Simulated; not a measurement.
# Br2O8Cu4As2, r2SCAN: a self-consistent calculation at fixed positions

Program: an electronic-structure code (development build), plane waves with its own PAW datasets. The cell is a known structure type with other elements put in, at an estimated volume. It was generated, and needn't be a real material.

## Input

Lengths are in Å, energies in eV and positions fractional. Keys for the starting density, mixing and convergence are left out.

```yaml
crystal:
  lattice:
    - [7.013269, 0.0, 0.0]
    - [0.0, 6.719562, 0.0]
    - [-0.098249, 0.0, 5.02571]
  atoms:
    - { symbol: Br, position: [0.2426, 0.25, 0.8376] }
    - { symbol: Br, position: [0.7574, 0.75, 0.1624] }
    - { symbol: O, position: [0.199, 0.5454, 0.3062] }
    - { symbol: O, position: [0.801, 0.0454, 0.6938] }
    - { symbol: O, position: [0.801, 0.4546, 0.6938] }
    - { symbol: O, position: [0.199, 0.9546, 0.3062] }
    - { symbol: Cu, position: [0.0, 0.0, 0.0] }
    - { symbol: Cu, position: [0.0, 0.5, 0.0] }
    - { symbol: O, position: [0.4496, 0.75, 0.6697] }
    - { symbol: O, position: [0.5504, 0.25, 0.3303] }
    - { symbol: O, position: [0.0636, 0.75, 0.7582] }
    - { symbol: O, position: [0.9364, 0.25, 0.2418] }
    - { symbol: Cu, position: [0.2735, 0.25, 0.3538] }
    - { symbol: Cu, position: [0.7265, 0.75, 0.6462] }
    - { symbol: As, position: [0.2471, 0.75, 0.5085] }
    - { symbol: As, position: [0.7529, 0.25, 0.4915] }
kpoints:
  mp_grid: { grid: [3, 3, 4], shift: [0.5, 0.5, 0.0] }
magnetization:
  spin_polarized: false
scf:
  occupations: { method: fermi_dirac, width: 0.0882 }
  lower_state_search: "off"
hamiltonian:
  pseudopotentials: { kind: paw }
  xc: r2scan
basis:
  ecutwfc: 500
```

## Result

- Free energy: -46380.4729 eV per cell, -2898.7796 eV per atom (its zero depends on the PAW datasets)
- Energy extrapolated to zero smearing: -46380.2934 eV per cell
- Valence electrons: 168
- k-points at the start of the run: 14
- Spin: not polarised

Electrons near each atom are the smooth valence density's integral over a sphere (radii in Å: Br 1.40, O 0.95, Cu 1.40, As 1.40). The spheres may overlap, only waves up to 11 Å⁻¹ are summed, and the values aren't ionic charges.

| Atom | Electrons |
|---|---|
| Br 1 | 6.21 |
| Br 2 | 6.21 |
| O 3 | 5.75 |
| O 4 | 5.75 |
| O 5 | 5.75 |
| O 6 | 5.75 |
| Cu 7 | 18.47 |
| Cu 8 | 18.47 |
| O 9 | 5.84 |
| O 10 | 5.84 |
| O 11 | 5.68 |
| O 12 | 5.68 |
| Cu 13 | 18.57 |
| Cu 14 | 18.57 |
| As 15 | 16.31 |
| As 16 | 16.31 |

Long-wave Fourier components of the smooth valence density, as its integral over the cell times exp(-iG·r), in electrons:

| h k l | d, Å | Re | Im |
|---|---|---|---|
| 1 0 0 | 7.012 | 38.2 | 0.00 |
| 0 0 1 | 5.026 | -18.3 | 0.00 |
| 1 1 0 | 4.851 | -5.20 | 0.00 |
| 1 -1 0 | 4.851 | 5.20 | 0.00 |
| 1 0 -1 | 4.123 | 66.1 | 0.00 |
| 1 0 1 | 4.048 | 9.38 | 0.00 |
| 0 1 1 | 4.025 | -33.3 | 0.00 |
| 0 1 -1 | 4.025 | 33.3 | 0.00 |
| 1 1 -1 | 3.514 | -14.4 | 0.00 |
| 1 -1 -1 | 3.514 | 14.4 | 0.00 |
| 2 0 0 | 3.506 | -28.0 | 0.00 |
| 1 1 1 | 3.467 | -4.75 | 0.00 |
| 1 -1 1 | 3.467 | 4.75 | 0.00 |
| 0 2 0 | 3.360 | -30.6 | 0.00 |

This state isn't known to be the ground state.
